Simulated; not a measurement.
# O6Ba2Te2, r2SCAN: a self-consistent calculation at fixed positions

Program: an electronic-structure code (development build), plane waves with its own PAW datasets. The cell matches entry 1524714 of the Crystallography Open Database, at 1.023 times its volume per atom.

## Input

Lengths are in Å, energies in eV and positions fractional. Keys for the starting density, mixing and convergence are left out.

```yaml
crystal:
  lattice:
    - [4.66847747, 0.0, 0.0]
    - [0.0, 5.98850887, 0.0]
    - [-2.02110915, 0.0, 6.86715604]
  atoms:
    - { symbol: O, position: [0.179, 0.012, 0.326] }
    - { symbol: O, position: [0.821, 0.512, 0.674] }
    - { symbol: O, position: [0.821, 0.988, 0.674] }
    - { symbol: O, position: [0.179, 0.488, 0.326] }
    - { symbol: O, position: [0.657, 0.25, 0.108] }
    - { symbol: O, position: [0.343, 0.75, 0.892] }
    - { symbol: Ba, position: [0.3382, 0.25, 0.6888] }
    - { symbol: Ba, position: [0.6618, 0.75, 0.3112] }
    - { symbol: Te, position: [0.0704, 0.25, 0.1488] }
    - { symbol: Te, position: [0.9296, 0.75, 0.8512] }
kpoints:
  mp_grid: { grid: [4, 3, 3], shift: [0.5, 0.5, 0.5] }
magnetization:
  spin_polarized: false
scf:
  occupations: { method: cold, width: 0.0314 }
  lower_state_search: "off"
hamiltonian:
  pseudopotentials: { kind: paw }
  xc: r2scan
basis:
  ecutwfc: 500
```

## Result

- Free energy: -29335.4141 eV per cell, -2933.5414 eV per atom (its zero depends on the PAW datasets)
- Energy extrapolated to zero smearing: -29335.4141 eV per cell
- Valence electrons: 88
- k-points at the start of the run: 12
- Spin: not polarised

Electrons near each atom are the smooth valence density's integral over a sphere (radii in Å: O 0.95, Ba 1.40, Te 1.40). The spheres may overlap, only waves up to 11 Å⁻¹ are summed, and the values aren't ionic charges.

| Atom | Electrons |
|---|---|
| O 1 | 5.73 |
| O 2 | 5.73 |
| O 3 | 5.73 |
| O 4 | 5.73 |
| O 5 | 5.71 |
| O 6 | 5.71 |
| Ba 7 | 7.32 |
| Ba 8 | 7.32 |
| Te 9 | 14.82 |
| Te 10 | 14.82 |

Long-wave Fourier components of the smooth valence density, as the integral over the cell of the density times exp(-iG·r), in electrons:

| h k l | d, Å | Re | Im |
|---|---|---|---|
| 0 0 1 | 6.867 | 9.12 | 0.00 |
| 0 1 1 | 4.513 | -16.5 | 0.00 |
| 0 1 -1 | 4.513 | 16.5 | 0.00 |
| 1 0 0 | 4.479 | 18.7 | 0.00 |
| 1 0 -1 | 4.356 | 16.8 | 0.00 |
| 1 1 0 | 3.587 | -9.78 | 0.00 |
| 1 -1 0 | 3.587 | 9.78 | 0.00 |
| 1 1 -1 | 3.523 | 21.0 | 0.00 |
| 1 -1 -1 | 3.523 | -21.0 | 0.00 |
| 0 0 2 | 3.434 | -21.2 | 0.00 |
| 1 0 1 | 3.344 | -6.49 | 0.00 |
| 1 0 -2 | 3.195 | -17.0 | 0.00 |
| 0 2 0 | 2.994 | -16.4 | 0.00 |
| 0 1 2 | 2.979 | -29.9 | 0.00 |

This state isn't known to be the ground state.
